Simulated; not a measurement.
# I6Cu4Cs2, PBE: a self-consistent calculation at fixed positions

Program: an electronic-structure code (development build), plane waves with its own PAW datasets. The cell is strained, with displaced atoms. It was generated, and needn't be a real material.

## Input

Lengths are in Å, energies in eV and positions fractional. Keys for the starting density, mixing and convergence are left out.

```yaml
crystal:
  lattice:
    - [5.053457, 6.32286, 0.000691]
    - [5.056646, -6.325408, -0.00124]
    - [0.000317, -0.000892, -5.84068]
  atoms:
    - { symbol: I, position: [0.595889, 0.847445, 0.789534] }
    - { symbol: I, position: [0.421532, 0.151001, 0.265335] }
    - { symbol: I, position: [0.821051, 0.605101, 0.23896] }
    - { symbol: I, position: [0.165248, 0.405175, 0.776998] }
    - { symbol: I, position: [0.144839, 0.873666, 0.766447] }
    - { symbol: I, position: [0.913888, 0.13666, 0.222491] }
    - { symbol: Cu, position: [0.829777, 0.832701, 0.017682] }
    - { symbol: Cu, position: [0.123541, 0.169149, 0.523425] }
    - { symbol: Cu, position: [0.169637, 0.15481, 0.006658] }
    - { symbol: Cu, position: [0.838694, 0.833965, 0.483339] }
    - { symbol: Cs, position: [0.685837, 0.323362, 0.752832] }
    - { symbol: Cs, position: [0.326973, 0.670946, 0.274273] }
kpoints:
  mp_grid: { grid: [3, 3, 3], shift: [0.0, 0.0, 0.5] }
magnetization:
  spin_polarized: false
scf:
  occupations: { method: gaussian, width: 0.0642 }
  lower_state_search: "off"
hamiltonian:
  pseudopotentials: { kind: paw }
  xc: pbe
basis:
  ecutwfc: 420
```

## Result

- Free energy: -82924.9997 eV per cell, -6910.4166 eV per atom (its zero depends on the PAW datasets)
- Energy extrapolated to zero smearing: -82924.9997 eV per cell
- Valence electrons: 196
- k-points at the start of the run: 14
- Spin: not polarised

Electrons near each atom are the smooth valence density's integral over a sphere (radii in Å: I 1.40, Cu 1.40, Cs 1.40). The spheres may overlap, only waves up to 11 Å⁻¹ are summed, and the values aren't ionic charges.

| Atom | Electrons |
|---|---|
| I 1 | 15.24 |
| I 2 | 15.18 |
| I 3 | 15.37 |
| I 4 | 15.26 |
| I 5 | 15.15 |
| I 6 | 15.28 |
| Cu 7 | 18.95 |
| Cu 8 | 18.64 |
| Cu 9 | 18.79 |
| Cu 10 | 18.55 |
| Cs 11 | 6.70 |
| Cs 12 | 6.71 |

Long-wave Fourier components of the smooth valence density, as its integral over the cell times exp(-iG·r), in electrons:

| h k l | d, Å | Re | Im |
|---|---|---|---|
| 0 1 0 | 7.899 | 44.3 | 0.67 |
| 1 0 0 | 7.895 | 44.6 | 0.74 |
| 1 -1 0 | 6.324 | 64.5 | 3.91 |
| 0 0 1 | 5.841 | 8.94 | -2.29 |
| 1 1 0 | 5.055 | -41.2 | -7.22 |
| 0 1 1 | 4.697 | -8.48 | 1.35 |
| 1 0 -1 | 4.696 | -23.0 | 0.83 |
| 0 1 -1 | 4.696 | 13.7 | 3.03 |
| 1 0 1 | 4.695 | 20.2 | -1.41 |
| 1 -1 -1 | 4.291 | 20.0 | 7.19 |
| 1 -1 1 | 4.290 | -16.4 | -6.18 |
| 0 2 0 | 3.950 | -38.4 | -1.41 |
| 2 0 0 | 3.948 | -29.5 | -4.77 |
| 1 -2 0 | 3.892 | 22.9 | -1.53 |

This state isn't known to be the ground state.
